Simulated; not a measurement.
# MnFe2Cu, a composed functional: a self-consistent calculation at fixed positions

Program: an electronic-structure code (development build), plane waves with its own PAW datasets. The cell is a known structure type with other elements put in, then strained and with its atoms displaced. It was generated, and needn't be a real material.

## Input

Lengths are in Å, energies in eV and positions fractional. Keys for the starting density, mixing and convergence are left out.

```yaml
crystal:
  lattice:
    - [-0.021921, 2.817918, 2.873178]
    - [2.77709, -0.020089, 2.871346]
    - [2.736975, 2.77597, 0.020027]
  atoms:
    - { symbol: Mn, position: [0.989768, 0.99635, 0.0077] }
    - { symbol: Fe, position: [0.25621, 0.240014, 0.255474] }
    - { symbol: Fe, position: [0.739528, 0.759058, 0.746967] }
    - { symbol: Cu, position: [0.499419, 0.511542, 0.482718] }
kpoints:
  mp_grid: { grid: [6, 6, 6], shift: [0.0, 0.5, 0.5] }
magnetization:
  spin_polarized: false
scf:
  occupations: { method: cold, width: 0.0315 }
  lower_state_search: "off"
hamiltonian:
  pseudopotentials: { kind: paw }
  xc: { exchange: r2scan, correlation: pbe }
basis:
  ecutwfc: 500
```

## Result

- Free energy: -19501.4452 eV per cell, -4875.3613 eV per atom (its zero depends on the PAW datasets)
- Energy extrapolated to zero smearing: -19501.4451 eV per cell
- Valence electrons: 66
- k-points at the start of the run: 108
- Spin: not polarised

Electrons near each atom are the smooth valence density's integral over a sphere (radii in Å: Mn 1.40, Fe 1.40, Cu 1.40). The spheres may overlap, only waves up to 11 Å⁻¹ are summed, and the values aren't ionic charges.

| Atom | Electrons |
|---|---|
| Mn 1 | 14.92 |
| Fe 2 | 16.06 |
| Fe 3 | 16.08 |
| Cu 4 | 19.11 |

Long-wave Fourier components of the smooth valence density, as its integral over the cell times exp(-iG·r), in electrons:

| h k l | d, Å | Re | Im |
|---|---|---|---|
| 1 0 0 | 3.272 | -5.51 | 0.63 |
| 0 1 0 | 3.270 | -2.73 | 1.35 |
| 1 1 1 | 3.237 | -3.75 | -0.17 |
| 0 0 1 | 3.207 | -4.78 | -2.15 |
| 1 1 0 | 2.862 | 1.97 | -0.46 |
| 1 0 1 | 2.806 | 2.03 | 1.62 |
| 0 1 1 | 2.767 | 2.06 | 0.36 |
| 2 1 1 | 2.012 | 35.5 | 1.63 |
| 1 2 1 | 1.996 | 35.4 | 0.28 |
| 0 1 -1 | 1.996 | 35.1 | -1.34 |
| 1 -1 0 | 1.993 | 35.2 | 1.34 |
| 1 0 -1 | 1.983 | 35.0 | -0.01 |
| 1 1 2 | 1.949 | 34.4 | 1.59 |
| 2 1 0 | 1.722 | -3.18 | 1.61 |

This state isn't known to be the ground state.
